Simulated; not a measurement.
# Li4Ag2Sn2S8, PBE: a self-consistent calculation at fixed positions

Program: an electronic-structure code (development build), plane waves with its own PAW datasets. The cell is a known structure type with other elements put in, then strained and with its atoms displaced. It was generated, and needn't be a real material.

## Input

Lengths are in Å, energies in eV and positions fractional. Keys for the starting density, mixing and convergence are left out.

```yaml
crystal:
  lattice:
    - [6.527, 0.049985, -0.035583]
    - [0.052942, 7.010516, -0.053293]
    - [-0.042835, -0.062973, 8.391547]
  atoms:
    - { symbol: Li, position: [0.292573, 0.125247, 0.435924] }
    - { symbol: Li, position: [0.787875, 0.809498, 0.937435] }
    - { symbol: Li, position: [0.308044, 0.630198, 0.203302] }
    - { symbol: Li, position: [0.871797, 0.354757, 0.737246] }
    - { symbol: Ag, position: [0.737772, 0.3302, 0.183114] }
    - { symbol: Ag, position: [0.309326, 0.711639, 0.691771] }
    - { symbol: Sn, position: [0.321223, 0.220812, 0.945896] }
    - { symbol: Sn, position: [0.807055, 0.81105, 0.450564] }
    - { symbol: S, position: [0.400844, 0.304115, 0.20629] }
    - { symbol: S, position: [0.960531, 0.653954, 0.733156] }
    - { symbol: S, position: [0.893481, 0.198161, 0.935] }
    - { symbol: S, position: [0.424666, 0.879777, 0.472178] }
    - { symbol: S, position: [0.409209, 0.815145, 0.007563] }
    - { symbol: S, position: [0.917574, 0.199736, 0.468045] }
    - { symbol: S, position: [0.411241, 0.363318, 0.701377] }
    - { symbol: S, position: [0.95881, 0.642754, 0.21215] }
kpoints:
  mp_grid: { grid: [3, 3, 2], shift: [0.5, 0.5, 0.5] }
magnetization:
  spin_polarized: false
scf:
  occupations: { method: fermi_dirac }
  lower_state_search: "off"
hamiltonian:
  pseudopotentials: { kind: paw }
  xc: pbe
basis:
  ecutwfc: 420
```

## Result

- Free energy: -35270.3461 eV per cell, -2204.3966 eV per atom (its zero depends on the PAW datasets)
- Energy extrapolated to zero smearing: -35270.1662 eV per cell
- Valence electrons: 126
- k-points at the start of the run: 9
- Spin: not polarised

Electrons near each atom are the smooth valence density's integral over a sphere (radii in Å: Li 1.40, Ag 1.40, Sn 1.40, S 1.32). The spheres may overlap, only waves up to 11 Å⁻¹ are summed, and the values aren't ionic charges.

| Atom | Electrons |
|---|---|
| Li 1 | 3.25 |
| Li 2 | 2.63 |
| Li 3 | 3.05 |
| Li 4 | 3.38 |
| Ag 5 | 18.14 |
| Ag 6 | 18.14 |
| Sn 7 | 12.18 |
| Sn 8 | 12.01 |
| S 9 | 5.53 |
| S 10 | 5.30 |
| S 11 | 5.26 |
| S 12 | 5.39 |
| S 13 | 5.13 |
| S 14 | 5.09 |
| S 15 | 5.23 |
| S 16 | 5.21 |

Long-wave Fourier components of the smooth valence density, as its integral over the cell times exp(-iG·r), in electrons:

| h k l | d, Å | Re | Im |
|---|---|---|---|
| 0 0 1 | 8.390 | 1.66 | 0.79 |
| 0 1 0 | 7.009 | -8.42 | -0.67 |
| 1 0 0 | 6.526 | -6.67 | -1.45 |
| 0 1 -1 | 5.419 | 12.1 | -27.1 |
| 0 1 1 | 5.340 | -25.1 | -24.7 |
| 1 0 -1 | 5.178 | -34.1 | -1.01 |
| 1 0 1 | 5.126 | 22.7 | -6.44 |
| 1 1 0 | 4.813 | 9.34 | 0.27 |
| 1 -1 0 | 4.741 | -12.6 | -4.74 |
| 1 1 -1 | 4.207 | 1.64 | -4.52 |
| 0 0 2 | 4.195 | -6.35 | -9.31 |
| 1 1 1 | 4.143 | -1.32 | -1.23 |
| 1 -1 1 | 4.132 | -16.2 | -9.87 |
| 1 -1 -1 | 4.123 | 12.0 | -9.63 |

This state isn't known to be the ground state.
